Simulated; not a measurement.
# Ga4Se4, r2SCAN: a self-consistent calculation at fixed positions

Program: an electronic-structure code (development build), plane waves with its own PAW datasets. The cell matches entry 9008968 of the Crystallography Open Database, at 1.004 times its volume per atom.

## Input

Lengths are in Å, energies in eV and positions fractional. Keys for the starting density, mixing and convergence are left out.

```yaml
crystal:
  lattice:
    - [3.74744182, 0.0, 0.0]
    - [-1.87372091, 3.24538276, 0.0]
    - [0.0, 0.0, 15.94215029]
  atoms:
    - { symbol: Ga, position: [0.33333, 0.66667, 0.177] }
    - { symbol: Ga, position: [0.66666, 0.33333, 0.677] }
    - { symbol: Ga, position: [0.33333, 0.66667, 0.323] }
    - { symbol: Ga, position: [0.66667, 0.33334, 0.823] }
    - { symbol: Se, position: [0.33333, 0.66667, 0.6] }
    - { symbol: Se, position: [0.66666, 0.33333, 0.1] }
    - { symbol: Se, position: [0.33333, 0.66667, 0.9] }
    - { symbol: Se, position: [0.66667, 0.33334, 0.4] }
kpoints:
  mp_grid: { grid: [6, 6, 2], shift: [0.0, 0.0, 0.5] }
magnetization:
  spin_polarized: false
scf:
  occupations: { method: fermi_dirac }
  lower_state_search: "off"
hamiltonian:
  pseudopotentials: { kind: paw }
  xc: r2scan
basis:
  ecutwfc: 500
```

## Result

- Free energy: -37078.9025 eV per cell, -4634.8628 eV per atom (its zero depends on the PAW datasets)
- Energy extrapolated to zero smearing: -37078.9024 eV per cell
- Valence electrons: 116
- k-points at the start of the run: 7
- Spin: not polarised

Electrons near each atom are the smooth valence density's integral over a sphere (radii in Å: Ga 1.40, Se 1.40). The spheres may overlap, only waves up to 11 Å⁻¹ are summed, and the values aren't ionic charges.

| Atom | Electrons |
|---|---|
| Ga 1 | 12.16 |
| Ga 2 | 12.16 |
| Ga 3 | 12.16 |
| Ga 4 | 12.16 |
| Se 5 | 15.10 |
| Se 6 | 15.10 |
| Se 7 | 15.10 |
| Se 8 | 15.10 |

Long-wave Fourier components of the smooth valence density, as its integral over the cell times exp(-iG·r), in electrons:

| h k l | d, Å | Re | Im |
|---|---|---|---|
| 0 0 2 | 7.971 | -10.9 | 0.00 |
| 0 0 4 | 3.986 | -51.5 | 0.00 |
| 0 1 0 | 3.245 | -41.9 | 0.00 |
| 1 0 0 | 3.245 | -41.9 | 0.00 |
| 1 -1 0 | 3.245 | -41.9 | 0.00 |
| 1 0 1 | 3.180 | -5.99 | 0.00 |
| 1 0 -1 | 3.180 | 5.99 | 0.00 |
| 0 1 1 | 3.180 | 5.99 | 0.00 |
| 0 1 -1 | 3.180 | -5.99 | 0.00 |
| 1 -1 1 | 3.180 | 5.99 | 0.00 |
| 1 -1 -1 | 3.180 | -5.99 | 0.00 |
| 0 1 2 | 3.006 | 4.45 | 0.00 |
| 0 1 -2 | 3.006 | 4.45 | 0.00 |
| 1 0 2 | 3.006 | 4.45 | 0.00 |

This state isn't known to be the ground state.
